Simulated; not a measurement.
# Cs4Sn2S10, a composed functional: a self-consistent calculation at fixed positions

Program: an electronic-structure code (development build), plane waves with its own PAW datasets. The cell is a known structure type with other elements put in, at an estimated volume. It was generated, and needn't be a real material.

## Input

Lengths are in Å, energies in eV and positions fractional. Keys for the starting density, mixing and convergence are left out.

```yaml
crystal:
  lattice:
    - [8.140334, 0.0, 0.0]
    - [0.0, 11.749497, 0.0]
    - [0.0, 0.0, 4.113266]
  atoms:
    - { symbol: Cs, position: [0.43909, 0.16988, 0.5] }
    - { symbol: Cs, position: [0.56091, 0.83012, 0.5] }
    - { symbol: Cs, position: [0.93909, 0.33012, 0.5] }
    - { symbol: Cs, position: [0.06091, 0.66988, 0.5] }
    - { symbol: Sn, position: [0.0, 0.0, 0.0] }
    - { symbol: Sn, position: [0.5, 0.5, 0.0] }
    - { symbol: S, position: [0.8162, 0.0772, 0.5] }
    - { symbol: S, position: [0.1838, 0.9228, 0.5] }
    - { symbol: S, position: [0.3162, 0.4228, 0.5] }
    - { symbol: S, position: [0.6838, 0.5772, 0.5] }
    - { symbol: S, position: [0.1544, 0.20048, 0.0] }
    - { symbol: S, position: [0.8456, 0.79952, 0.0] }
    - { symbol: S, position: [0.6544, 0.29952, 0.0] }
    - { symbol: S, position: [0.3456, 0.70048, 0.0] }
    - { symbol: S, position: [0.5, 0.0, 0.0] }
    - { symbol: S, position: [0.0, 0.5, 0.0] }
kpoints:
  mp_grid: { grid: [3, 2, 5], shift: [0.5, 0.0, 0.0] }
magnetization:
  spin_polarized: false
scf:
  occupations: { method: fermi_dirac, width: 0.0303 }
  lower_state_search: "off"
hamiltonian:
  pseudopotentials: { kind: paw }
  xc:
    exchange: { pbe: { weight: 1.0, kappa: 0.647, mu: 0.1861 } }
    correlation: lda
basis:
  ecutwfc: 420
```

## Result

- Free energy: -43999.2406 eV per cell, -2749.9525 eV per atom (its zero depends on the PAW datasets)
- Energy extrapolated to zero smearing: -43999.2183 eV per cell
- Valence electrons: 124
- k-points at the start of the run: 12
- Spin: not polarised

Electrons near each atom are the smooth valence density's integral over a sphere (radii in Å: Cs 1.40, Sn 1.40, S 1.32). The spheres may overlap, only waves up to 11 Å⁻¹ are summed, and the values aren't ionic charges.

| Atom | Electrons |
|---|---|
| Cs 1 | 6.79 |
| Cs 2 | 6.79 |
| Cs 3 | 6.79 |
| Cs 4 | 6.79 |
| Sn 5 | 12.06 |
| Sn 6 | 12.06 |
| S 7 | 5.17 |
| S 8 | 5.17 |
| S 9 | 5.17 |
| S 10 | 5.17 |
| S 11 | 5.17 |
| S 12 | 5.17 |
| S 13 | 5.17 |
| S 14 | 5.17 |
| S 15 | 5.10 |
| S 16 | 5.10 |

Long-wave Fourier components of the smooth valence density, as its integral over the cell times exp(-iG·r), in electrons:

| h k l | d, Å | Re | Im |
|---|---|---|---|
| 1 1 0 | 6.691 | 12.3 | 0.00 |
| 1 -1 0 | 6.691 | 12.3 | 0.00 |
| 0 2 0 | 5.875 | 14.2 | 0.00 |
| 1 2 0 | 4.764 | -2.47 | 0.00 |
| 1 -2 0 | 4.764 | 2.47 | 0.00 |
| 0 0 1 | 4.113 | 8.24 | 0.00 |
| 2 0 0 | 4.070 | 25.4 | 0.00 |
| 2 1 0 | 3.846 | 2.81 | 0.00 |
| 2 -1 0 | 3.846 | -2.81 | 0.00 |
| 1 3 0 | 3.529 | 20.9 | 0.00 |
| 1 -3 0 | 3.529 | 20.9 | 0.00 |
| 1 1 1 | 3.504 | 16.2 | 0.00 |
| 1 1 -1 | 3.504 | 16.2 | 0.00 |
| 1 -1 1 | 3.504 | 16.2 | 0.00 |

This state isn't known to be the ground state.
